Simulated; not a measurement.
# Tl2Au6Rb4, PBEsol: a self-consistent calculation at fixed positions

Program: an electronic-structure code (development build), plane waves with its own PAW datasets. The cell is a slab in vacuum. It was generated, and needn't be a real material.

## Input

Lengths are in Å, energies in eV and positions fractional. Keys for the starting density, mixing and convergence are left out.

```yaml
crystal:
  lattice:
    - [9.361886, 0.0, 0.0]
    - [0.302527, -8.895456, 0.0]
    - [0.0, 0.0, 20.5816415]
  atoms:
    - { symbol: Tl, position: [0.58346, 0.890945, 0.58186551] }
    - { symbol: Tl, position: [0.423416, 0.67975, 0.4712086] }
    - { symbol: Au, position: [0.784535, 0.282164, 0.42908135] }
    - { symbol: Au, position: [0.783667, 0.032913, 0.52024083] }
    - { symbol: Au, position: [0.213969, 0.825956, 0.41298941] }
    - { symbol: Au, position: [0.219747, 0.499299, 0.54036957] }
    - { symbol: Au, position: [0.998026, 0.056565, 0.42135897] }
    - { symbol: Au, position: [0.001883, 0.274692, 0.52894065] }
    - { symbol: Rb, position: [0.378397, 0.16126, 0.47354011] }
    - { symbol: Rb, position: [0.635212, 0.392441, 0.58199762] }
    - { symbol: Rb, position: [0.134646, 0.880046, 0.58701059] }
    - { symbol: Rb, position: [0.862907, 0.664107, 0.47278178] }
kpoints:
  mp_grid: { grid: [2, 2, 1], shift: [0.0, 0.0, 0.0] }
magnetization:
  spin_polarized: false
scf:
  occupations: { method: fermi_dirac }
  lower_state_search: "off"
hamiltonian:
  pseudopotentials: { kind: paw }
  xc: pbesol
efield:
  axis: 3
  dipole_correction: true
  amplitude: 0.017
basis:
  ecutwfc: 420
```

## Result

- Free energy: -113498.5964 eV per cell, -9458.2164 eV per atom (its zero depends on the PAW datasets)
- Energy extrapolated to zero smearing: -113498.5185 eV per cell
- Valence electrons: 176
- k-points at the start of the run: 4
- Spin: not polarised

Electrons near each atom are the smooth valence density's integral over a sphere (radii in Å: Tl 1.40, Au 1.40, Rb 1.40). The spheres may overlap, only waves up to 11 Å⁻¹ are summed, and the values aren't ionic charges.

| Atom | Electrons |
|---|---|
| Tl 1 | 11.29 |
| Tl 2 | 11.29 |
| Au 3 | 17.72 |
| Au 4 | 17.79 |
| Au 5 | 17.77 |
| Au 6 | 17.72 |
| Au 7 | 17.71 |
| Au 8 | 17.71 |
| Rb 9 | 7.43 |
| Rb 10 | 7.44 |
| Rb 11 | 7.43 |
| Rb 12 | 7.44 |

Long-wave Fourier components of the smooth valence density, as its integral over the cell times exp(-iG·r), in electrons:

| h k l | d, Å | Re | Im |
|---|---|---|---|
| 0 0 1 | 20.582 | -161 | -6.52 |
| 0 0 2 | 10.291 | 122 | 10.6 |
| 1 0 0 | 9.357 | 29.7 | 0.96 |
| 0 1 0 | 8.896 | 22.2 | -10.6 |
| 1 0 1 | 8.518 | -30.1 | -12.2 |
| 1 0 -1 | 8.518 | -24.6 | 9.04 |
| 0 1 1 | 8.165 | -19.0 | 3.28 |
| 0 1 -1 | 8.165 | -17.8 | 19.4 |
| 1 0 2 | 6.923 | 24.8 | 19.8 |
| 1 0 -2 | 6.923 | 17.1 | -13.6 |
| 0 0 3 | 6.861 | -70.6 | -10.5 |
| 0 1 2 | 6.730 | 9.15 | 0.89 |
| 0 1 -2 | 6.730 | 8.19 | -26.9 |
| 1 1 0 | 6.559 | 47.3 | -8.91 |

This state isn't known to be the ground state.
